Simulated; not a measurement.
# BaAlSiH, PBE: a self-consistent calculation at fixed positions

Program: an electronic-structure code (development build), plane waves with its own PAW datasets. The cell is a known structure type with other elements put in, then strained and with its atoms displaced. It was generated, and needn't be a real material.

## Input

Lengths are in Å, energies in eV and positions fractional. Keys for the starting density, mixing and convergence are left out.

```yaml
crystal:
  lattice:
    - [2.137069, 3.687348, 0.006597]
    - [-2.130298, 3.683438, 0.00105]
    - [0.006658, 0.0053, 5.089533]
  atoms:
    - { symbol: Ba, position: [0.025857, 0.972868, 0.972026] }
    - { symbol: Al, position: [0.680405, 0.676924, 0.539885] }
    - { symbol: Si, position: [0.326472, 0.358975, 0.436978] }
    - { symbol: H, position: [0.664182, 0.70878, 0.870071] }
kpoints:
  mp_grid: { grid: [5, 5, 4], shift: [0.5, 0.5, 0.5] }
magnetization:
  spin_polarized: false
scf:
  occupations: { method: gaussian, width: 0.0353 }
  lower_state_search: "off"
hamiltonian:
  pseudopotentials: { kind: paw }
  xc: pbe
basis:
  ecutwfc: 420
```

## Result

- Free energy: -7140.3293 eV per cell, -1785.0823 eV per atom (its zero depends on the PAW datasets)
- Energy extrapolated to zero smearing: -7140.3293 eV per cell
- Valence electrons: 18
- k-points at the start of the run: 50
- Spin: not polarised

Electrons near each atom are the smooth valence density's integral over a sphere (radii in Å: Ba 1.40, Al 1.40, Si 1.40, H 0.66). The spheres may overlap, only waves up to 11 Å⁻¹ are summed, and the values aren't ionic charges.

| Atom | Electrons |
|---|---|
| Ba 1 | 7.43 |
| Al 2 | 2.29 |
| Si 3 | 3.34 |
| H 4 | 0.72 |

Long-wave Fourier components of the smooth valence density, as its integral over the cell times exp(-iG·r), in electrons:

| h k l | d, Å | Re | Im |
|---|---|---|---|
| 0 0 1 | 5.090 | 2.96 | 1.21 |
| 1 0 0 | 3.696 | 2.97 | -0.81 |
| 0 1 0 | 3.690 | 2.84 | 1.07 |
| 1 1 0 | 3.685 | 2.79 | 0.37 |
| 1 0 1 | 2.995 | 2.84 | 0.82 |
| 0 1 -1 | 2.989 | 5.12 | 0.74 |
| 1 1 1 | 2.988 | 4.57 | -0.61 |
| 1 0 -1 | 2.986 | 4.57 | -0.07 |
| 0 1 1 | 2.986 | 2.93 | 2.06 |
| 1 1 -1 | 2.982 | 2.78 | -1.18 |
| 0 0 2 | 2.545 | 2.67 | 1.76 |
| 1 -1 0 | 2.134 | 1.75 | -0.25 |
| 2 1 0 | 2.131 | 1.81 | -0.31 |
| 1 2 0 | 2.127 | 1.76 | -0.06 |

This state isn't known to be the ground state.
